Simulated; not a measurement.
# CaAgBi, a composed functional: a self-consistent calculation at fixed positions

Program: an electronic-structure code (development build), plane waves with its own PAW datasets. The cell is a known structure type with other elements put in, at an estimated volume. It was generated, and needn't be a real material.

## Input

Lengths are in Å, energies in eV and positions fractional. Keys for the starting density, mixing and convergence are left out.

```yaml
crystal:
  lattice:
    - [0.0, 3.478042, 3.478042]
    - [3.478042, 0.0, 3.478042]
    - [3.478042, 3.478042, 0.0]
  atoms:
    - { symbol: Ca, position: [0.0, 0.0, 0.0] }
    - { symbol: Ag, position: [0.25, 0.25, 0.25] }
    - { symbol: Bi, position: [0.5, 0.5, 0.5] }
kpoints:
  mp_grid: { grid: [3, 3, 3], shift: [0, 0, 0] }
magnetization:
  spin_polarized: false
scf:
  occupations: { method: fermi_dirac, width: 0.0127 }
hamiltonian:
  pseudopotentials: { kind: paw }
  xc: { exchange: pbe, correlation: pbe, exx: { coeff: 0.226 } }
basis:
  ecutwfc: 420
```

## Result

The hybrid ran on the mesh above. Its free energy and density were then corrected to a 5×5×5 mesh, by adding the change that a PBE run showed between the two meshes.

- Free energy: -21809.6135 eV per cell, -7269.8712 eV per atom (its zero depends on the PAW datasets)
- Valence electrons: 44
- k-points at the start of the run: 4
- Spin: not polarised

Electrons near each atom are the smooth valence density's integral over a sphere (radii in Å: Ca 1.40, Ag 1.40, Bi 1.40). The spheres may overlap, only waves up to 11 Å⁻¹ are summed, and the values aren't ionic charges.

| Atom | Electrons |
|---|---|
| Ca 1 | 8.38 |
| Ag 2 | 18.12 |
| Bi 3 | 12.93 |

Long-wave Fourier components of the smooth valence density, as the integral over the cell of the density times exp(-iG·r), in electrons:

| h k l | d, Å | Re | Im |
|---|---|---|---|
| 0 0 1 | 4.016 | -3.47 | -15.0 |
| 0 1 0 | 4.016 | -3.47 | -15.0 |
| 1 0 0 | 4.016 | -3.47 | -15.0 |
| 1 1 1 | 4.016 | -3.47 | 15.0 |
| 0 1 1 | 3.478 | 1.45 | 0.00 |
| 1 0 1 | 3.478 | 1.45 | 0.00 |
| 1 1 0 | 3.478 | 1.45 | 0.00 |
| 1 -1 0 | 2.459 | 21.4 | 0.00 |
| 0 1 -1 | 2.459 | 21.4 | 0.00 |
| 1 0 -1 | 2.459 | 21.4 | 0.00 |
| 1 1 2 | 2.459 | 21.4 | 0.00 |
| 1 2 1 | 2.459 | 21.4 | 0.00 |
| 2 1 1 | 2.459 | 21.4 | 0.00 |
| 1 -1 1 | 2.097 | -0.85 | -8.85 |

This state isn't known to be the ground state.
